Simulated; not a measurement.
# RuNb, r2SCAN: a self-consistent calculation at fixed positions

Program: an electronic-structure code (development build), plane waves with its own PAW datasets. The cell is a known structure type with other elements put in, at an estimated volume. It was generated, and needn't be a real material.

## Input

Lengths are in Å, energies in eV and positions fractional. Keys for the starting density, mixing and convergence are left out.

```yaml
crystal:
  lattice:
    - [3.1052, 0.0, 0.0]
    - [0.0, 3.1052, 0.0]
    - [0.0, 0.0, 3.1052]
  atoms:
    - { symbol: Ru, position: [0.5, 0.5, 0.5] }
    - { symbol: Nb, position: [0.0, 0.0, 0.0] }
kpoints:
  mp_grid: { grid: [6, 6, 6], shift: [0.5, 0.5, 0.5] }
magnetization:
  spin_polarized: false
scf:
  occupations: { method: gaussian, width: 0.0153 }
  lower_state_search: "off"
hamiltonian:
  pseudopotentials: { kind: paw }
  xc: r2scan
basis:
  ecutwfc: 500
```

## Result

- Free energy: -10454.6821 eV per cell, -5227.3410 eV per atom (its zero depends on the PAW datasets)
- Energy extrapolated to zero smearing: -10454.6814 eV per cell
- Valence electrons: 29
- k-points at the start of the run: 10
- Spin: not polarised

Electrons near each atom are the smooth valence density's integral over a sphere (radii in Å: Ru 1.40, Nb 1.40). The spheres may overlap, only waves up to 11 Å⁻¹ are summed, and the values aren't ionic charges.

| Atom | Electrons |
|---|---|
| Ru 1 | 15.50 |
| Nb 2 | 11.61 |

Long-wave Fourier components of the smooth valence density, as its integral over the cell times exp(-iG·r), in electrons:

| h k l | d, Å | Re | Im |
|---|---|---|---|
| 0 0 1 | 3.105 | -2.94 | 0.00 |
| 0 1 0 | 3.105 | -2.94 | 0.00 |
| 1 0 0 | 3.105 | -2.94 | 0.00 |
| 0 1 1 | 2.196 | 11.0 | 0.00 |
| 0 1 -1 | 2.196 | 11.0 | 0.00 |
| 1 0 1 | 2.196 | 11.0 | 0.00 |
| 1 0 -1 | 2.196 | 11.0 | 0.00 |
| 1 1 0 | 2.196 | 11.0 | 0.00 |
| 1 -1 0 | 2.196 | 11.0 | 0.00 |
| 1 1 1 | 1.793 | -1.75 | 0.00 |
| 1 1 -1 | 1.793 | -1.75 | 0.00 |
| 1 -1 1 | 1.793 | -1.75 | 0.00 |
| 1 -1 -1 | 1.793 | -1.75 | 0.00 |
| 0 0 2 | 1.553 | 5.38 | 0.00 |

This state isn't known to be the ground state.
